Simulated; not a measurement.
# TlF6Bi, PBE: a self-consistent calculation at fixed positions

Program: an electronic-structure code (development build), plane waves with its own PAW datasets. The cell is a known structure type with other elements put in, then strained and with its atoms displaced. It was generated, and needn't be a real material.

## Input

Lengths are in Å, energies in eV and positions fractional. Keys for the starting density, mixing and convergence are left out.

```yaml
crystal:
  lattice:
    - [3.739978, 2.159225, 2.617012]
    - [-3.742783, 2.172148, 2.610318]
    - [0.009789, -4.34491, 2.624893]
  atoms:
    - { symbol: Tl, position: [0.508809, 0.491796, 0.496357] }
    - { symbol: F, position: [0.661405, 0.79008, 0.05206] }
    - { symbol: F, position: [0.10843, 0.716396, 0.814663] }
    - { symbol: F, position: [0.7802, 0.112968, 0.731873] }
    - { symbol: F, position: [0.297797, 0.223085, 0.893028] }
    - { symbol: F, position: [0.89338, 0.298143, 0.193086] }
    - { symbol: F, position: [0.185822, 0.926488, 0.274118] }
    - { symbol: Bi, position: [0.988437, 0.020543, 0.99205] }
kpoints:
  mp_grid: { grid: [4, 4, 4], shift: [0.0, 0.5, 0.5] }
magnetization:
  spin_polarized: false
scf:
  occupations: { method: fermi_dirac }
  lower_state_search: "off"
hamiltonian:
  pseudopotentials: { kind: paw }
  xc: pbe
basis:
  ecutwfc: 420
```

## Result

- Free energy: -28685.8717 eV per cell, -3585.7340 eV per atom (its zero depends on the PAW datasets)
- Energy extrapolated to zero smearing: -28685.8717 eV per cell
- Valence electrons: 70
- k-points at the start of the run: 32
- Spin: not polarised

Electrons near each atom are the smooth valence density's integral over a sphere (radii in Å: Tl 1.40, F 0.96, Bi 1.40). The spheres may overlap, only waves up to 11 Å⁻¹ are summed, and the values aren't ionic charges.

| Atom | Electrons |
|---|---|
| Tl 1 | 11.08 |
| F 2 | 6.73 |
| F 3 | 6.78 |
| F 4 | 6.91 |
| F 5 | 6.77 |
| F 6 | 6.87 |
| F 7 | 6.84 |
| Bi 8 | 14.96 |

Long-wave Fourier components of the smooth valence density, as its integral over the cell times exp(-iG·r), in electrons:

| h k l | d, Å | Re | Im |
|---|---|---|---|
| 0 0 1 | 5.020 | 15.6 | 2.20 |
| 0 1 0 | 4.998 | 11.2 | -3.16 |
| 1 0 0 | 4.997 | 9.65 | 0.98 |
| 0 1 -1 | 3.760 | 16.1 | -0.04 |
| 1 0 -1 | 3.749 | 15.4 | 1.29 |
| 1 -1 0 | 3.741 | 14.0 | 1.42 |
| 1 0 1 | 3.365 | 15.7 | -0.23 |
| 0 1 1 | 3.358 | 17.3 | 0.99 |
| 1 1 0 | 3.357 | 18.6 | -1.91 |
| 1 -1 1 | 3.005 | 3.85 | 4.08 |
| 1 1 -1 | 3.003 | 9.24 | -0.19 |
| 1 -1 -1 | 2.994 | 6.52 | 4.13 |
| 1 1 1 | 2.617 | -23.0 | -1.86 |
| 0 0 2 | 2.510 | 0.43 | 3.40 |

This state isn't known to be the ground state.
